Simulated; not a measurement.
# Ni2Hg2, PBE with spin-orbit coupling: a self-consistent calculation at fixed positions

Program: an electronic-structure code (development build), plane waves with its own PAW datasets. The cell is a known structure type with other elements put in, at an estimated volume, with no exact symmetry. It was generated, and needn't be a real material.

## Input

Lengths are in Å, energies in eV and positions fractional. Keys for the starting density, mixing and convergence are left out.

```yaml
crystal:
  lattice:
    - [4.116403, 0.006474, 0.011741]
    - [0.006474, 4.148936, -0.01657]
    - [0.008737, -0.012329, 2.987065]
  atoms:
    - { symbol: Ni, position: [0.065752, 0.504357, 0.527734], spin: 1.87, spin_axis: [0.0, 0.0, 1.0] }
    - { symbol: Ni, position: [0.44746, 0.867925, 0.499256], spin: 1.87, spin_axis: [1.0, 0.0, 0.0] }
    - { symbol: Hg, position: [0.967316, 0.031468, 0.009858] }
    - { symbol: Hg, position: [0.570212, 0.402685, 0.058211] }
kpoints:
  mp_grid: { grid: [5, 4, 6], shift: [0.0, 0.5, 0.5] }
magnetization:
  noncollinear: true
  spin_orbit: true
scf:
  occupations: { method: gaussian, width: 0.059 }
hamiltonian:
  pseudopotentials: { kind: paw_fr }
  xc: pbe
basis:
  ecutwfc: 420
```

## Result

The moments were held by a constraint that the input above leaves out: spin_locking {"lock_directions": true}.

- Free energy: -39384.1774 eV per cell, -9846.0444 eV per atom (its zero depends on the PAW datasets)
- Energy extrapolated to zero smearing: -39384.1748 eV per cell
- Valence electrons: 76
- k-points at the start of the run: 120
- Spin: spinor wavefunctions, with every site's spin moment under 0.01 μB

Electrons near each atom are the smooth valence density's integral over a sphere (radii in Å: Ni 1.38, Hg 1.40). The spheres may overlap, only waves up to 11 Å⁻¹ are summed, and the values aren't ionic charges.

| Atom | Electrons |
|---|---|
| Ni 1 | 18.21 |
| Ni 2 | 18.15 |
| Hg 3 | 19.35 |
| Hg 4 | 19.36 |

Long-wave Fourier components of the smooth valence density, as its integral over the cell times exp(-iG·r), in electrons:

| h k l | d, Å | Re | Im |
|---|---|---|---|
| 0 1 0 | 4.149 | -2.53 | -0.03 |
| 1 0 0 | 4.116 | 0.68 | -1.52 |
| 0 0 1 | 2.987 | -3.05 | -2.93 |
| 1 1 0 | 2.927 | 6.65 | -4.48 |
| 1 -1 0 | 2.917 | -7.10 | 5.75 |
| 0 1 -1 | 2.433 | 8.14 | -16.9 |
| 1 0 1 | 2.424 | 4.36 | 19.4 |
| 0 1 1 | 2.415 | 3.70 | -16.4 |
| 1 0 -1 | 2.411 | -0.62 | 10.1 |
| 1 -1 1 | 2.097 | 27.9 | -16.4 |
| 1 1 -1 | 2.092 | 30.2 | 11.9 |
| 1 1 1 | 2.089 | 29.5 | 1.67 |
| 1 -1 -1 | 2.077 | 33.6 | -9.02 |
| 0 2 0 | 2.074 | 20.1 | 14.7 |
